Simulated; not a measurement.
# Si4La2Ni5, PBE with spin-orbit coupling: a self-consistent calculation at fixed positions

Program: an electronic-structure code (development build), plane waves with its own PAW datasets. The cell is a known structure type with other elements put in, at an estimated volume. It was generated, and needn't be a real material.

## Input

Lengths are in Å, energies in eV and positions fractional. Keys for the starting density, mixing and convergence are left out.

```yaml
crystal:
  lattice:
    - [0.0, 5.554614, 0.0]
    - [5.269237, -2.777307, 0.0]
    - [1.054472, 2.777307, -5.973762]
  atoms:
    - { symbol: Si, position: [0.381, 0.603, 0.841] }
    - { symbol: Si, position: [0.619, 0.397, 0.159] }
    - { symbol: La, position: [0.0772, 0.8031, 0.6487] }
    - { symbol: La, position: [0.9228, 0.1969, 0.3513] }
    - { symbol: Ni, position: [0.4546, 0.2779, 0.8707] }
    - { symbol: Ni, position: [0.0474, 0.7221, 0.1293] }
    - { symbol: Ni, position: [0.5454, 0.7221, 0.1293] }
    - { symbol: Ni, position: [0.9526, 0.2779, 0.8707] }
    - { symbol: Ni, position: [0.5, 0.5, 0.5] }
    - { symbol: Si, position: [0.459, 0.057, 0.139] }
    - { symbol: Si, position: [0.541, 0.943, 0.861] }
kpoints:
  mp_grid: { grid: [4, 4, 3], shift: [0.0, 0.0, 0.0] }
magnetization:
  noncollinear: true
  spin_orbit: true
scf:
  occupations: { method: fermi_dirac }
hamiltonian:
  pseudopotentials: { kind: paw_fr }
  xc: pbe
basis:
  ecutwfc: 420
```

## Result

- Free energy: -44252.3383 eV per cell, -4022.9398 eV per atom (its zero depends on the PAW datasets)
- Energy extrapolated to zero smearing: -44252.2448 eV per cell
- Valence electrons: 128
- k-points at the start of the run: 26
- Spin: spinor wavefunctions, with every site's spin moment under 0.01 μB

Electrons near each atom are the smooth valence density's integral over a sphere (radii in Å: Si 1.40, La 1.40, Ni 1.38). The spheres may overlap, only waves up to 11 Å⁻¹ are summed, and the values aren't ionic charges.

| Atom | Electrons |
|---|---|
| Si 1 | 4.59 |
| Si 2 | 4.59 |
| La 3 | 8.21 |
| La 4 | 8.21 |
| Ni 5 | 18.03 |
| Ni 6 | 18.03 |
| Ni 7 | 18.03 |
| Ni 8 | 18.03 |
| Ni 9 | 17.72 |
| Si 10 | 4.98 |
| Si 11 | 4.98 |

Long-wave Fourier components of the smooth valence density, as its integral over the cell times exp(-iG·r), in electrons:

| h k l | d, Å | Re | Im |
|---|---|---|---|
| 0 0 1 | 5.974 | 26.4 | 0.00 |
| 0 1 0 | 5.189 | -22.0 | 0.00 |
| 1 0 1 | 4.668 | 10.4 | 0.00 |
| 1 -1 0 | 4.668 | 10.4 | 0.00 |
| 1 0 0 | 4.406 | -12.0 | 0.00 |
| 1 -1 1 | 4.406 | -12.0 | 0.00 |
| 0 1 1 | 4.306 | 37.8 | 0.00 |
| 0 1 -1 | 3.618 | -25.1 | 0.00 |
| 1 0 2 | 3.222 | -18.5 | 0.00 |
| 1 -1 -1 | 3.222 | -18.5 | 0.00 |
| 0 0 2 | 2.987 | 6.91 | 0.00 |
| 1 0 -1 | 2.973 | 3.64 | 0.00 |
| 1 -1 2 | 2.973 | 3.64 | 0.00 |
| 1 1 1 | 2.954 | -21.0 | 0.00 |

This state isn't known to be the ground state.
